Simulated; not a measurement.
# Y2O6Si2, PBE: a self-consistent calculation at fixed positions

Program: an electronic-structure code (development build), plane waves with its own PAW datasets. The cell is a known structure type with other elements put in, at an estimated volume. It was generated, and needn't be a real material.

## Input

Lengths are in Å, energies in eV and positions fractional. Keys for the starting density, mixing and convergence are left out.

```yaml
crystal:
  lattice:
    - [6.420785, 0.0, 0.0]
    - [0.0, 5.154498, 0.0]
    - [-1.267581, 0.0, 4.013413]
  atoms:
    - { symbol: "Y", position: [0.7755, 0.25, 0.6209] }
    - { symbol: "Y", position: [0.2245, 0.75, 0.3791] }
    - { symbol: O, position: [0.376, 0.25, 0.311] }
    - { symbol: O, position: [0.624, 0.75, 0.689] }
    - { symbol: Si, position: [0.215, 0.25, 0.999] }
    - { symbol: Si, position: [0.785, 0.75, 0.001] }
    - { symbol: O, position: [0.179, 0.018, 0.845] }
    - { symbol: O, position: [0.821, 0.518, 0.155] }
    - { symbol: O, position: [0.821, 0.982, 0.155] }
    - { symbol: O, position: [0.179, 0.482, 0.845] }
kpoints:
  mp_grid: { grid: [3, 4, 5], shift: [0.0, 0.5, 0.0] }
magnetization:
  spin_polarized: false
scf:
  occupations: { method: fermi_dirac, width: 0.0706 }
  lower_state_search: "off"
hamiltonian:
  pseudopotentials: { kind: paw }
  xc: pbe
basis:
  ecutwfc: 420
```

## Result

- Free energy: -12371.2373 eV per cell, -1237.1237 eV per atom (its zero depends on the PAW datasets)
- Energy extrapolated to zero smearing: -12371.1978 eV per cell
- Valence electrons: 66
- k-points at the start of the run: 16
- Spin: not polarised

Electrons near each atom are the smooth valence density's integral over a sphere (radii in Å: Y 1.40, O 0.95, Si 1.40). The spheres may overlap, only waves up to 11 Å⁻¹ are summed, and the values aren't ionic charges.

| Atom | Electrons |
|---|---|
| Y 1 | 8.72 |
| Y 2 | 8.72 |
| O 3 | 5.98 |
| O 4 | 5.98 |
| Si 5 | 10.80 |
| Si 6 | 10.80 |
| O 7 | 6.06 |
| O 8 | 6.06 |
| O 9 | 6.06 |
| O 10 | 6.06 |

Long-wave Fourier components of the smooth valence density, as its integral over the cell times exp(-iG·r), in electrons:

| h k l | d, Å | Re | Im |
|---|---|---|---|
| 1 0 0 | 6.123 | 5.82 | 0.00 |
| 0 0 1 | 4.013 | 1.73 | 0.00 |
| 1 0 -1 | 3.945 | 7.56 | 0.00 |
| 1 1 0 | 3.943 | 0.35 | 0.00 |
| 1 -1 0 | 3.943 | -0.35 | 0.00 |
| 0 1 1 | 3.167 | 0.52 | 0.00 |
| 0 1 -1 | 3.167 | -0.52 | 0.00 |
| 1 1 -1 | 3.133 | -16.9 | 0.00 |
| 1 -1 -1 | 3.133 | 16.9 | 0.00 |
| 2 0 0 | 3.061 | -23.5 | 0.00 |
| 1 0 1 | 2.971 | 6.97 | 0.00 |
| 2 0 -1 | 2.890 | -18.6 | 0.00 |
| 2 1 0 | 2.632 | 9.06 | 0.00 |
| 2 -1 0 | 2.632 | -9.06 | 0.00 |

This state isn't known to be the ground state.
